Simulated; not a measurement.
# PtCl4K2, PBE: a self-consistent calculation at fixed positions

Program: an electronic-structure code (development build), plane waves with its own PAW datasets. The cell matches entry 7243940 of the Crystallography Open Database, at 1.050 times its volume per atom.

## Input

Lengths are in Å, energies in eV and positions fractional. Keys for the starting density, mixing and convergence are left out.

```yaml
crystal:
  lattice:
    - [7.18466123, 0.0, 0.0]
    - [0.0, 7.18466123, 0.0]
    - [0.0, 0.0, 4.22513535]
  atoms:
    - { symbol: Pt, position: [0.5, 0.5, 0.5] }
    - { symbol: Cl, position: [0.737, 0.263, 0.5] }
    - { symbol: Cl, position: [0.737, 0.737, 0.5] }
    - { symbol: Cl, position: [0.263, 0.737, 0.5] }
    - { symbol: Cl, position: [0.263, 0.263, 0.5] }
    - { symbol: K, position: [0.0, 0.5, 0.0] }
    - { symbol: K, position: [0.5, 0.0, 0.0] }
kpoints:
  mp_grid: { grid: [3, 3, 4], shift: [0.5, 0.5, 0.5] }
magnetization:
  spin_polarized: false
scf:
  occupations: { method: fermi_dirac, width: 0.1116 }
  lower_state_search: "off"
hamiltonian:
  pseudopotentials: { kind: paw }
  xc: pbe
basis:
  ecutwfc: 420
```

## Result

- Free energy: -19925.9231 eV per cell, -2846.5604 eV per atom (its zero depends on the PAW datasets)
- Energy extrapolated to zero smearing: -19925.9224 eV per cell
- Valence electrons: 64
- k-points at the start of the run: 6
- Spin: not polarised

Electrons near each atom are the smooth valence density's integral over a sphere (radii in Å: Pt 1.40, Cl 1.28, K 1.40). The spheres may overlap, only waves up to 11 Å⁻¹ are summed, and the values aren't ionic charges.

| Atom | Electrons |
|---|---|
| Pt 1 | 16.85 |
| Cl 2 | 6.21 |
| Cl 3 | 6.21 |
| Cl 4 | 6.21 |
| Cl 5 | 6.21 |
| K 6 | 7.80 |
| K 7 | 7.80 |

Long-wave Fourier components of the smooth valence density, as its integral over the cell times exp(-iG·r), in electrons:

| h k l | d, Å | Re | Im |
|---|---|---|---|
| 0 1 0 | 7.185 | -18.4 | 0.00 |
| 1 0 0 | 7.185 | -18.4 | 0.00 |
| 1 1 0 | 5.080 | 1.00 | 0.00 |
| 1 -1 0 | 5.080 | 1.00 | 0.00 |
| 0 0 1 | 4.225 | -20.7 | 0.00 |
| 0 1 1 | 3.642 | 13.9 | 0.00 |
| 0 1 -1 | 3.642 | 13.9 | 0.00 |
| 1 0 1 | 3.642 | 13.9 | 0.00 |
| 1 0 -1 | 3.642 | 13.9 | 0.00 |
| 0 2 0 | 3.592 | 6.88 | 0.00 |
| 2 0 0 | 3.592 | 6.88 | 0.00 |
| 1 1 1 | 3.248 | -22.3 | 0.00 |
| 1 1 -1 | 3.248 | -22.3 | 0.00 |
| 1 -1 1 | 3.248 | -22.3 | 0.00 |

This state isn't known to be the ground state.
